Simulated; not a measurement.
# O2CoCa, r2SCANh: a self-consistent calculation at fixed positions

Program: an electronic-structure code (development build), plane waves with its own PAW datasets. The cell is a known structure type with other elements put in, then strained and with its atoms displaced. It was generated, and needn't be a real material.

## Input

Lengths are in Å, energies in eV and positions fractional. Keys for the starting density, mixing and convergence are left out.

```yaml
crystal:
  lattice:
    - [-0.028589, 2.972944, 0.010319]
    - [2.787279, -1.513111, -0.023308]
    - [-0.714639, 1.474651, -5.380772]
  atoms:
    - { symbol: O, position: [0.282349, 0.763569, 0.2099] }
    - { symbol: O, position: [0.723602, 0.230166, 0.795605] }
    - { symbol: Co, position: [0.991002, 0.001426, 0.006208], spin: 3.0 }
    - { symbol: Ca, position: [0.504272, 0.50282, 0.497226] }
kpoints:
  mp_grid: { grid: [4, 4, 2], shift: [0, 0, 0] }
magnetization:
  spin_polarized: true
scf:
  occupations: { method: fermi_dirac, width: 0.021 }
hamiltonian:
  pseudopotentials: { kind: paw }
  xc: r2scanh
basis:
  ecutwfc: 500
```

## Result

The hybrid ran on the mesh above. Its free energy and density were then corrected to a 7×6×4 mesh, by adding the change that an r2SCAN run showed between the two meshes.

- Free energy: -8092.0680 eV per cell, -2023.0170 eV per atom (its zero depends on the PAW datasets)
- Valence electrons: 39
- k-points at the start of the run: 20
- Spin: collinear
- Total spin moment of the cell: about 3.0 μB

Electrons near each atom are the smooth valence density's integral over a sphere (radii in Å: O 0.95, Co 1.39, Ca 1.40). The spheres may overlap, only waves up to 11 Å⁻¹ are summed, and the values aren't ionic charges. The spin moments are the program's own, from other spheres that don't overlap.

| Atom | Electrons | Spin moment, μB |
|---|---|---|
| O 1 | 5.78 | 0.14 |
| O 2 | 5.76 | 0.14 |
| Co 3 | 16.69 | 2.55 |
| Ca 4 | 8.73 | 0.01 |

Long-wave Fourier components of the smooth valence density, as the integral over the cell of the density times exp(-iG·r), in electrons:

| h k l | d, Å | Re | Im |
|---|---|---|---|
| 0 0 1 | 5.390 | 10.2 | -0.77 |
| 0 1 0 | 2.752 | 7.60 | 0.00 |
| 0 0 2 | 2.695 | 9.50 | -0.48 |
| 1 -1 1 | 2.594 | 5.06 | 0.35 |
| 0 1 -1 | 2.582 | 8.85 | -0.11 |
| 1 0 0 | 2.559 | 5.08 | 0.81 |
| 1 -1 0 | 2.531 | 8.20 | 1.01 |
| 1 0 1 | 2.486 | 8.15 | 0.43 |
| 0 1 1 | 2.338 | 22.5 | -0.51 |
| 1 -1 2 | 2.182 | 20.6 | -0.48 |
| 1 0 -1 | 2.170 | 20.4 | 0.80 |
| 1 -1 -1 | 2.075 | 3.92 | 1.18 |
| 0 1 -2 | 2.055 | 2.43 | 0.67 |
| 1 0 2 | 2.042 | 3.94 | -0.12 |

This state isn't known to be the ground state. The atoms' spin moments are those before the correction to the finer mesh. A hybrid can settle in a wrong state on a partly filled d or f shell, so these values are doubtful.
